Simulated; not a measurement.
# Se2GdCs, PBE: a self-consistent calculation at fixed positions

Program: an electronic-structure code (development build), plane waves with its own PAW datasets. The cell is a known structure type with other elements put in, then strained and with its atoms displaced. It was generated, and needn't be a real material.

## Input

Lengths are in Å, energies in eV and positions fractional. Keys for the starting density, mixing and convergence are left out.

```yaml
crystal:
  lattice:
    - [4.273867, 0.029087, 0.035111]
    - [-2.111744, 3.637039, 0.096348]
    - [-2.063261, 1.447173, 8.044392]
  atoms:
    - { symbol: Se, position: [0.226592, 0.77739, 0.689884] }
    - { symbol: Se, position: [0.678346, 0.245372, 0.319174] }
    - { symbol: Gd, position: [0.501115, 0.473367, 0.492327] }
    - { symbol: Cs, position: [0.989354, 0.007701, 0.986857] }
kpoints:
  mp_grid: { grid: [5, 5, 3], shift: [0.5, 0.0, 0.5] }
magnetization:
  spin_polarized: false
scf:
  occupations: { method: fermi_dirac }
  lower_state_search: "off"
hamiltonian:
  pseudopotentials: { kind: paw }
  xc: pbe
basis:
  ecutwfc: 420
```

## Result

- Free energy: -25939.6395 eV per cell, -6484.9099 eV per atom (its zero depends on the PAW datasets)
- Energy extrapolated to zero smearing: -25939.2233 eV per cell
- Valence electrons: 59
- k-points at the start of the run: 38
- Spin: not polarised

Electrons near each atom are the smooth valence density's integral over a sphere (radii in Å: Se 1.40, Gd 1.40, Cs 1.40). The spheres may overlap, only waves up to 11 Å⁻¹ are summed, and the values aren't ionic charges.

| Atom | Electrons |
|---|---|
| Se 1 | 15.11 |
| Se 2 | 15.25 |
| Gd 3 | 15.99 |
| Cs 4 | 6.71 |

Long-wave Fourier components of the smooth valence density, as its integral over the cell times exp(-iG·r), in electrons:

| h k l | d, Å | Re | Im |
|---|---|---|---|
| 0 0 1 | 8.012 | -20.9 | 0.19 |
| 0 0 2 | 4.006 | -0.28 | 3.00 |
| 1 0 0 | 3.689 | -11.6 | -0.71 |
| 1 -1 -1 | 3.634 | 2.37 | 7.07 |
| 0 1 0 | 3.572 | -5.29 | -2.38 |
| 0 1 1 | 3.550 | -7.30 | 5.03 |
| 1 0 -1 | 3.499 | -3.55 | -7.29 |
| 1 -1 0 | 3.490 | -6.80 | -10.3 |
| 1 0 1 | 3.221 | 36.0 | 6.89 |
| 1 -1 -2 | 3.154 | 27.2 | 3.01 |
| 0 1 -1 | 3.036 | 32.9 | 0.05 |
| 0 1 2 | 2.995 | 6.96 | -4.27 |
| 1 -1 1 | 2.891 | -0.46 | 4.36 |
| 1 0 -2 | 2.874 | 8.97 | 6.90 |

This state isn't known to be the ground state.
